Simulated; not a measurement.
# Bi6As6O24, a composed functional: a self-consistent calculation at fixed positions

Program: an electronic-structure code (development build), plane waves with its own PAW datasets. The cell is a slab in vacuum. It was generated, and needn't be a real material.

## Input

Lengths are in Å, energies in eV and positions fractional. Keys for the starting density, mixing and convergence are left out.

```yaml
crystal:
  lattice:
    - [11.649807, 0.0, 0.0]
    - [0.146556, -4.97184, 0.0]
    - [0.0, 0.0, 23.94584036]
  atoms:
    - { symbol: Bi, position: [0.077549, 0.548568, 0.43035489] }
    - { symbol: Bi, position: [0.553421, 0.072484, 0.53036668] }
    - { symbol: Bi, position: [0.066556, 0.556929, 0.64203086] }
    - { symbol: Bi, position: [0.327221, 0.091642, 0.42317228] }
    - { symbol: Bi, position: [0.822937, 0.546277, 0.53527217] }
    - { symbol: Bi, position: [0.311132, 0.083857, 0.6450323] }
    - { symbol: As, position: [0.561802, 0.565478, 0.43005292] }
    - { symbol: As, position: [0.076116, 0.052657, 0.53215811] }
    - { symbol: As, position: [0.57614, 0.632985, 0.64124178] }
    - { symbol: As, position: [0.823008, 0.101758, 0.43140019] }
    - { symbol: As, position: [0.325543, 0.609247, 0.54252658] }
    - { symbol: As, position: [0.82233, 0.088157, 0.64180913] }
    - { symbol: O, position: [0.984091, 0.26895, 0.36263531] }
    - { symbol: O, position: [0.488848, 0.804854, 0.4664721] }
    - { symbol: O, position: [0.982204, 0.292942, 0.57117258] }
    - { symbol: O, position: [0.244177, 0.386887, 0.37754465] }
    - { symbol: O, position: [0.740786, 0.962354, 0.47660829] }
    - { symbol: O, position: [0.242474, 0.431215, 0.58196832] }
    - { symbol: O, position: [0.49236, 0.35906, 0.39703429] }
    - { symbol: O, position: [0.995287, 0.851551, 0.51074541] }
    - { symbol: O, position: [0.492026, 0.385183, 0.61719227] }
    - { symbol: O, position: [0.746605, 0.210273, 0.38946031] }
    - { symbol: O, position: [0.24276, 0.735917, 0.49207231] }
    - { symbol: O, position: [0.735848, 0.221167, 0.59562261] }
    - { symbol: O, position: [0.902245, 0.888669, 0.3990566] }
    - { symbol: O, position: [0.409442, 0.370554, 0.50684721] }
    - { symbol: O, position: [0.908251, 0.837933, 0.61782086] }
    - { symbol: O, position: [0.655157, 0.700388, 0.3919134] }
    - { symbol: O, position: [0.146932, 0.217532, 0.50057966] }
    - { symbol: O, position: [0.658148, 0.710013, 0.59303788] }
    - { symbol: O, position: [0.400153, 0.796843, 0.35496771] }
    - { symbol: O, position: [0.911549, 0.284745, 0.46328202] }
    - { symbol: O, position: [0.407127, 0.791028, 0.56574268] }
    - { symbol: O, position: [0.163105, 0.961653, 0.37589541] }
    - { symbol: O, position: [0.653277, 0.438013, 0.47791402] }
    - { symbol: O, position: [0.161169, 0.965927, 0.5819106] }
kpoints:
  mp_grid: { grid: [2, 4, 1], shift: [0.0, 0.5, 0.0] }
magnetization:
  spin_polarized: false
scf:
  occupations: { method: fermi_dirac }
  lower_state_search: "off"
hamiltonian:
  pseudopotentials: { kind: paw }
  xc:
    exchange: { pbe: { weight: 1.0, kappa: 0.476, mu: 0.2751 } }
    correlation: lyp
efield:
  axis: 3
  dipole_correction: true
  amplitude: -0.203
basis:
  ecutwfc: 420
```

## Result

- Free energy: -117525.1057 eV per cell, -3264.5863 eV per atom (its zero depends on the PAW datasets)
- Energy extrapolated to zero smearing: -117524.6567 eV per cell
- Valence electrons: 324
- k-points at the start of the run: 4
- Spin: not polarised

Electrons near each atom are the smooth valence density's integral over a sphere (radii in Å: Bi 1.40, As 1.40, O 0.95). The spheres may overlap, only waves up to 11 Å⁻¹ are summed, and the values aren't ionic charges.

| Atom | Electrons |
|---|---|
| Bi 1 | 12.43 |
| Bi 2 | 12.59 |
| Bi 3 | 12.54 |
| Bi 4 | 12.67 |
| Bi 5 | 12.49 |
| Bi 6 | 12.55 |
| As 7 | 17.90 |
| As 8 | 19.16 |
| As 9 | 15.75 |
| As 10 | 19.17 |
| As 11 | 18.18 |
| As 12 | 15.49 |
| O 13 | 5.18 |
| O 14 | 5.85 |
| O 15 | 5.69 |
| O 16 | 5.43 |
| O 17 | 5.84 |
| O 18 | 5.82 |
| O 19 | 5.87 |
| O 20 | 6.08 |
| O 21 | 5.71 |
| O 22 | 6.04 |
| O 23 | 5.81 |
| O 24 | 5.82 |
| O 25 | 5.74 |
| O 26 | 5.77 |
| O 27 | 5.77 |
| O 28 | 5.69 |
| O 29 | 6.32 |
| O 30 | 5.93 |
| O 31 | 5.20 |
| O 32 | 5.93 |
| O 33 | 6.21 |
| O 34 | 5.27 |
| O 35 | 5.80 |
| O 36 | 5.89 |

Long-wave Fourier components of the smooth valence density, as its integral over the cell times exp(-iG·r), in electrons:

| h k l | d, Å | Re | Im |
|---|---|---|---|
| 0 0 1 | 23.946 | -270 | 22.7 |
| 0 0 2 | 11.973 | 143 | -23.7 |
| 1 0 0 | 11.645 | -1.17 | -1.84 |
| 1 0 1 | 10.472 | 0.10 | 2.80 |
| 1 0 -1 | 10.472 | 2.10 | -0.26 |
| 1 0 2 | 8.348 | -2.67 | -3.74 |
| 1 0 -2 | 8.348 | 1.43 | 1.81 |
| 0 0 3 | 7.982 | -15.1 | 2.42 |
| 1 0 3 | 6.584 | 9.89 | 6.97 |
| 1 0 -3 | 6.584 | -11.1 | -0.83 |
| 0 0 4 | 5.987 | -53.2 | 20.7 |
| 2 0 0 | 5.822 | 1.87 | 3.29 |
| 2 0 1 | 5.657 | -0.75 | -2.47 |
| 2 0 -1 | 5.657 | -3.48 | -1.15 |

This state isn't known to be the ground state.
